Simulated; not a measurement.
# LuB2, PBE: a self-consistent calculation at fixed positions

Program: an electronic-structure code (development build), plane waves with its own PAW datasets. The cell is a known structure type with other elements put in, at an estimated volume. It was generated, and needn't be a real material.

## Input

Lengths are in Å, energies in eV and positions fractional. Keys for the starting density, mixing and convergence are left out.

```yaml
crystal:
  lattice:
    - [0.0, 2.565002, 2.565002]
    - [2.565002, 0.0, 2.565002]
    - [2.565002, 2.565002, 0.0]
  atoms:
    - { symbol: Lu, position: [0.0, 0.0, 0.0] }
    - { symbol: B, position: [0.25, 0.25, 0.25] }
    - { symbol: B, position: [0.75, 0.75, 0.75] }
kpoints:
  mp_grid: { grid: [6, 6, 6], shift: [0.0, 0.0, 0.0] }
magnetization:
  spin_polarized: false
scf:
  occupations: { method: fermi_dirac, width: 0.0517 }
  lower_state_search: "off"
hamiltonian:
  pseudopotentials: { kind: paw }
  xc: pbe
basis:
  ecutwfc: 420
```

## Result

- Free energy: -15040.0687 eV per cell, -5013.3562 eV per atom (its zero depends on the PAW datasets)
- Energy extrapolated to zero smearing: -15040.0611 eV per cell
- Valence electrons: 31
- k-points at the start of the run: 16
- Spin: not polarised

Electrons near each atom are the smooth valence density's integral over a sphere (radii in Å: Lu 1.40, B 1.15). The spheres may overlap, only waves up to 11 Å⁻¹ are summed, and the values aren't ionic charges.

| Atom | Electrons |
|---|---|
| Lu 1 | 23.97 |
| B 2 | 2.85 |
| B 3 | 2.85 |

Long-wave Fourier components of the smooth valence density, as the integral over the cell of the density times exp(-iG·r), in electrons:

| h k l | d, Å | Re | Im |
|---|---|---|---|
| 0 0 1 | 2.962 | 17.1 | 0.00 |
| 0 1 0 | 2.962 | 17.1 | 0.00 |
| 1 0 0 | 2.962 | 17.1 | 0.00 |
| 1 1 1 | 2.962 | 17.1 | 0.00 |
| 0 1 1 | 2.565 | 13.5 | 0.00 |
| 1 0 1 | 2.565 | 13.5 | 0.00 |
| 1 1 0 | 2.565 | 13.5 | 0.00 |
| 0 1 -1 | 1.814 | 11.7 | 0.00 |
| 1 0 -1 | 1.814 | 11.7 | 0.00 |
| 1 1 2 | 1.814 | 11.7 | 0.00 |
| 1 2 1 | 1.814 | 11.7 | 0.00 |
| 1 -1 0 | 1.814 | 11.7 | 0.00 |
| 2 1 1 | 1.814 | 11.7 | 0.00 |
| 0 1 2 | 1.547 | 8.91 | 0.00 |

This state isn't known to be the ground state.
